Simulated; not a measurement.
# Cd3P6Cl2, a composed functional: a self-consistent calculation at fixed positions

Program: an electronic-structure code (development build), plane waves with its own PAW datasets. The cell is a crystal's, with a point defect. It was generated, and needn't be a real material.

## Input

Lengths are in Å, energies in eV and positions fractional. Keys for the starting density, mixing and convergence are left out.

```yaml
crystal:
  lattice:
    - [3.891069, 4.382752, 0.026198]
    - [3.841389, -4.338685, -0.004119]
    - [1.352907, -0.017212, -7.194794]
  atoms:
    - { symbol: Cd, position: [0.141385, 0.852758, 0.012187] }
    - { symbol: Cd, position: [0.63878, 0.343053, 0.917988] }
    - { symbol: Cd, position: [0.344787, 0.648081, 0.405716] }
    - { symbol: P, position: [0.163302, 0.059468, 0.683704] }
    - { symbol: P, position: [0.052361, 0.157797, 0.181456] }
    - { symbol: P, position: [0.027621, 0.46458, 0.971309] }
    - { symbol: P, position: [0.424405, 0.026151, 0.467008] }
    - { symbol: P, position: [0.421711, 0.323134, 0.242438] }
    - { symbol: P, position: [0.321742, 0.406792, 0.742412] }
    - { symbol: Cl, position: [0.605164, 0.914788, 0.006478] }
    - { symbol: Cl, position: [0.927794, 0.609944, 0.505873] }
kpoints:
  mp_grid: { grid: [3, 3, 3], shift: [0.5, 0.5, 0.0] }
magnetization:
  spin_polarized: false
scf:
  occupations: { method: cold, width: 0.0553 }
  lower_state_search: "off"
hamiltonian:
  pseudopotentials: { kind: paw }
  xc: { exchange: r2scan, correlation: pbe }
basis:
  ecutwfc: 500
```

## Result

- Free energy: -31527.5096 eV per cell, -2866.1372 eV per atom (its zero depends on the PAW datasets)
- Energy extrapolated to zero smearing: -31527.5088 eV per cell
- Valence electrons: 104
- k-points at the start of the run: 14
- Spin: not polarised

Electrons near each atom are the smooth valence density's integral over a sphere (radii in Å: Cd 1.40, P 1.39, Cl 1.28). The spheres may overlap, only waves up to 11 Å⁻¹ are summed, and the values aren't ionic charges.

| Atom | Electrons |
|---|---|
| Cd 1 | 18.99 |
| Cd 2 | 18.95 |
| Cd 3 | 19.00 |
| P 4 | 4.64 |
| P 5 | 4.59 |
| P 6 | 4.85 |
| P 7 | 4.82 |
| P 8 | 4.69 |
| P 9 | 4.68 |
| Cl 10 | 6.29 |
| Cl 11 | 6.25 |

Long-wave Fourier components of the smooth valence density, as its integral over the cell times exp(-iG·r), in electrons:

| h k l | d, Å | Re | Im |
|---|---|---|---|
| 0 0 1 | 7.199 | 19.1 | -2.77 |
| 1 0 0 | 5.767 | -8.45 | -20.4 |
| 0 1 0 | 5.696 | -8.41 | 8.87 |
| 1 0 1 | 4.826 | -5.77 | 13.1 |
| 0 1 1 | 4.809 | 25.2 | -13.2 |
| 1 -1 0 | 4.360 | -13.1 | -16.7 |
| 1 0 -1 | 4.233 | 17.8 | 10.9 |
| 0 1 -1 | 4.189 | -0.39 | -9.70 |
| 1 1 0 | 3.801 | 32.3 | 3.86 |
| 1 -1 -1 | 3.741 | -17.4 | -28.6 |
| 1 -1 1 | 3.718 | 10.7 | -26.5 |
| 1 1 1 | 3.647 | 14.8 | -1.02 |
| 0 0 2 | 3.599 | 33.4 | 21.5 |
| 0 1 2 | 3.257 | 1.99 | -0.08 |

This state isn't known to be the ground state.
